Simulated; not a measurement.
# NaOCN, r2SCAN: a self-consistent calculation at fixed positions

Program: an electronic-structure code (development build), plane waves with its own PAW datasets. The cell is a known structure type with other elements put in, at an estimated volume, with no exact symmetry. It was generated, and needn't be a real material.

## Input

Lengths are in Å, energies in eV and positions fractional. Keys for the starting density, mixing and convergence are left out.

```yaml
crystal:
  lattice:
    - [1.12022437, -3.42072024, -0.04175776]
    - [-0.06844682, 1.85609835, -2.93395378]
    - [4.38856982, 3.53280329, 0.23445725]
  atoms:
    - { symbol: Na, position: [0.44923, 0.463637, 0.502525] }
    - { symbol: O, position: [0.895292, 0.063333, 0.741816] }
    - { symbol: C, position: [0.022609, 0.991876, 0.99017] }
    - { symbol: "N", position: [0.111658, 0.920544, 0.226572] }
kpoints:
  mp_grid: { grid: [6, 6, 4], shift: [0.0, 0.5, 0.0] }
magnetization:
  spin_polarized: false
scf:
  occupations: { method: fermi_dirac }
  lower_state_search: "off"
hamiltonian:
  pseudopotentials: { kind: paw }
  xc: r2scan
basis:
  ecutwfc: 500
```

## Result

- Free energy: -2694.7615 eV per cell, -673.6904 eV per atom (its zero depends on the PAW datasets)
- Energy extrapolated to zero smearing: -2694.7615 eV per cell
- Valence electrons: 24
- k-points at the start of the run: 72
- Spin: not polarised

Electrons near each atom are the smooth valence density's integral over a sphere (radii in Å: Na 1.40, O 0.95, C 1.06, N 1.02). The spheres may overlap, only waves up to 11 Å⁻¹ are summed, and the values aren't ionic charges.

| Atom | Electrons |
|---|---|
| Na 1 | 8.37 |
| O 2 | 5.88 |
| C 3 | 4.97 |
| N 4 | 5.22 |

Long-wave Fourier components of the smooth valence density, as its integral over the cell times exp(-iG·r), in electrons:

| h k l | d, Å | Re | Im |
|---|---|---|---|
| 0 0 1 | 5.229 | -4.39 | 1.28 |
| 1 -1 -1 | 3.009 | 2.51 | -2.86 |
| 1 0 0 | 3.007 | 1.86 | -1.91 |
| 0 1 0 | 2.973 | 2.66 | -1.47 |
| 1 0 -1 | 2.950 | 13.3 | 0.42 |
| 1 -1 0 | 2.851 | 11.7 | 0.88 |
| 0 1 1 | 2.744 | 11.4 | 2.94 |
| 0 0 2 | 2.614 | 1.03 | -1.48 |
| 0 1 -1 | 2.450 | 4.87 | 0.69 |
| 1 -1 -2 | 2.419 | 5.10 | -0.02 |
| 1 0 1 | 2.360 | 3.37 | 2.16 |
| 1 0 -2 | 2.280 | -8.52 | -2.06 |
| 1 -1 1 | 2.188 | -9.51 | -0.31 |
| 0 1 2 | 2.105 | -8.89 | -1.58 |

This state isn't known to be the ground state.
